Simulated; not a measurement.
# H2RhBr6, PBE: a self-consistent calculation at fixed positions

Program: an electronic-structure code (development build), plane waves with its own PAW datasets. The cell is a known structure type with other elements put in, at an estimated volume. It was generated, and needn't be a real material.

## Input

Lengths are in Å, energies in eV and positions fractional. Keys for the starting density, mixing and convergence are left out.

```yaml
crystal:
  lattice:
    - [0.0, 4.709496, 4.709496]
    - [4.709496, 0.0, 4.709496]
    - [4.709496, 4.709496, 0.0]
  atoms:
    - { symbol: H, position: [0.25, 0.25, 0.25] }
    - { symbol: H, position: [0.75, 0.75, 0.75] }
    - { symbol: Rh, position: [0.0, 0.0, 0.0] }
    - { symbol: Br, position: [0.756, 0.244, 0.244] }
    - { symbol: Br, position: [0.244, 0.756, 0.244] }
    - { symbol: Br, position: [0.244, 0.756, 0.756] }
    - { symbol: Br, position: [0.756, 0.244, 0.756] }
    - { symbol: Br, position: [0.244, 0.244, 0.756] }
    - { symbol: Br, position: [0.756, 0.756, 0.244] }
kpoints:
  mp_grid: { grid: [4, 4, 4], shift: [0.0, 0.0, 0.0] }
magnetization:
  spin_polarized: false
scf:
  occupations: { method: gaussian, width: 0.2729 }
  lower_state_search: "off"
hamiltonian:
  pseudopotentials: { kind: paw }
  xc: pbe
basis:
  ecutwfc: 420
```

## Result

- Free energy: -23127.3735 eV per cell, -2569.7082 eV per atom (its zero depends on the PAW datasets)
- Energy extrapolated to zero smearing: -23127.1464 eV per cell
- Valence electrons: 61
- k-points at the start of the run: 8
- Spin: not polarised

Electrons near each atom are the smooth valence density's integral over a sphere (radii in Å: H 0.66, Rh 1.40, Br 1.40). The spheres may overlap, only waves up to 11 Å⁻¹ are summed, and the values aren't ionic charges.

| Atom | Electrons |
|---|---|
| H 1 | 0.38 |
| H 2 | 0.38 |
| Rh 3 | 17.01 |
| Br 4 | 6.10 |
| Br 5 | 6.10 |
| Br 6 | 6.10 |
| Br 7 | 6.10 |
| Br 8 | 6.10 |
| Br 9 | 6.10 |

Long-wave Fourier components of the smooth valence density, as its integral over the cell times exp(-iG·r), in electrons:

| h k l | d, Å | Re | Im |
|---|---|---|---|
| 0 0 1 | 5.438 | 15.7 | 0.00 |
| 0 1 0 | 5.438 | 15.7 | 0.00 |
| 1 0 0 | 5.438 | 15.7 | 0.00 |
| 1 1 1 | 5.438 | 15.7 | 0.00 |
| 0 1 1 | 4.710 | 21.8 | 0.00 |
| 1 0 1 | 4.710 | 21.8 | 0.00 |
| 1 1 0 | 4.710 | 21.8 | 0.00 |
| 1 2 1 | 3.330 | 5.82 | 0.00 |
| 2 1 1 | 3.330 | 5.82 | 0.00 |
| 0 1 -1 | 3.330 | 5.82 | 0.00 |
| 1 0 -1 | 3.330 | 5.82 | 0.00 |
| 1 1 2 | 3.330 | 5.82 | 0.00 |
| 1 -1 0 | 3.330 | 5.82 | 0.00 |
| 0 1 2 | 2.840 | 10.0 | 0.00 |

This state isn't known to be the ground state.
